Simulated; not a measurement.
# F6Cs2LiGa, Hartree-Fock: a self-consistent calculation at fixed positions

Program: an electronic-structure code (development build), plane waves with its own PAW datasets. The cell is a crystal's, with a point defect. It was generated, and needn't be a real material.

## Input

Lengths are in Å, energies in eV and positions fractional. Keys for the starting density, mixing and convergence are left out.

```yaml
crystal:
  lattice:
    - [3.310726, 5.480836, 0.202887]
    - [-3.311093, 5.481048, 0.032478]
    - [0.138694, 0.110598, 4.917866]
  atoms:
    - { symbol: F, position: [0.986648, 0.002346, 0.51226] }
    - { symbol: Cs, position: [0.323742, 0.33148, 0.267657] }
    - { symbol: Cs, position: [0.659401, 0.664785, 0.718829] }
    - { symbol: F, position: [0.143476, 0.14352, 0.758325] }
    - { symbol: F, position: [0.733535, 0.140401, 0.778268] }
    - { symbol: F, position: [0.133702, 0.723368, 0.744492] }
    - { symbol: F, position: [0.292372, 0.844529, 0.236681] }
    - { symbol: Li, position: [0.85106, 0.877859, 0.220381] }
    - { symbol: F, position: [0.865213, 0.288849, 0.251679] }
    - { symbol: Ga, position: [0.999463, 0.000275, 0.972441] }
kpoints:
  mp_grid: { grid: [2, 2, 2], shift: [0, 0, 0] }
magnetization:
  spin_polarized: false
scf:
  occupations: { method: fermi_dirac }
hamiltonian:
  pseudopotentials: { kind: paw }
  xc: hf
basis:
  ecutwfc: 420
```

## Result

The hybrid ran on the mesh above. Its free energy and density were then corrected to a 3×3×4 mesh, by adding the change that a PBE run showed between the two meshes.

- Free energy: -19956.1460 eV per cell, -1995.6146 eV per atom (its zero depends on the PAW datasets)
- Valence electrons: 76
- k-points at the start of the run: 8
- Spin: not polarised

Electrons near each atom are the smooth valence density's integral over a sphere (radii in Å: F 0.96, Cs 1.40, Li 1.40, Ga 1.40). The spheres may overlap, only waves up to 11 Å⁻¹ are summed, and the values aren't ionic charges.

| Atom | Electrons |
|---|---|
| F 1 | 6.92 |
| Cs 2 | 6.65 |
| Cs 3 | 6.64 |
| F 4 | 6.85 |
| F 5 | 6.84 |
| F 6 | 6.81 |
| F 7 | 6.78 |
| Li 8 | 2.81 |
| F 9 | 6.80 |
| Ga 10 | 12.53 |

Long-wave Fourier components of the smooth valence density, as its integral over the cell times exp(-iG·r), in electrons:

| h k l | d, Å | Re | Im |
|---|---|---|---|
| 0 1 0 | 5.667 | 22.7 | -3.59 |
| 1 0 0 | 5.657 | 23.7 | -3.14 |
| 1 1 0 | 5.477 | 26.9 | -4.99 |
| 0 0 1 | 4.909 | 4.23 | 6.67 |
| 1 0 1 | 3.841 | -0.08 | 5.44 |
| 0 1 -1 | 3.754 | 8.97 | -6.34 |
| 1 1 1 | 3.738 | 0.91 | 1.91 |
| 0 1 1 | 3.668 | 1.99 | 4.51 |
| 1 0 -1 | 3.588 | 7.29 | -5.56 |
| 1 1 -1 | 3.578 | 8.90 | -1.53 |
| 1 -1 0 | 3.307 | 9.23 | 2.17 |
| 1 2 0 | 3.199 | 16.0 | 0.58 |
| 2 1 0 | 3.194 | 16.5 | 1.04 |
| 0 2 0 | 2.833 | -2.72 | -3.23 |

This state isn't known to be the ground state.
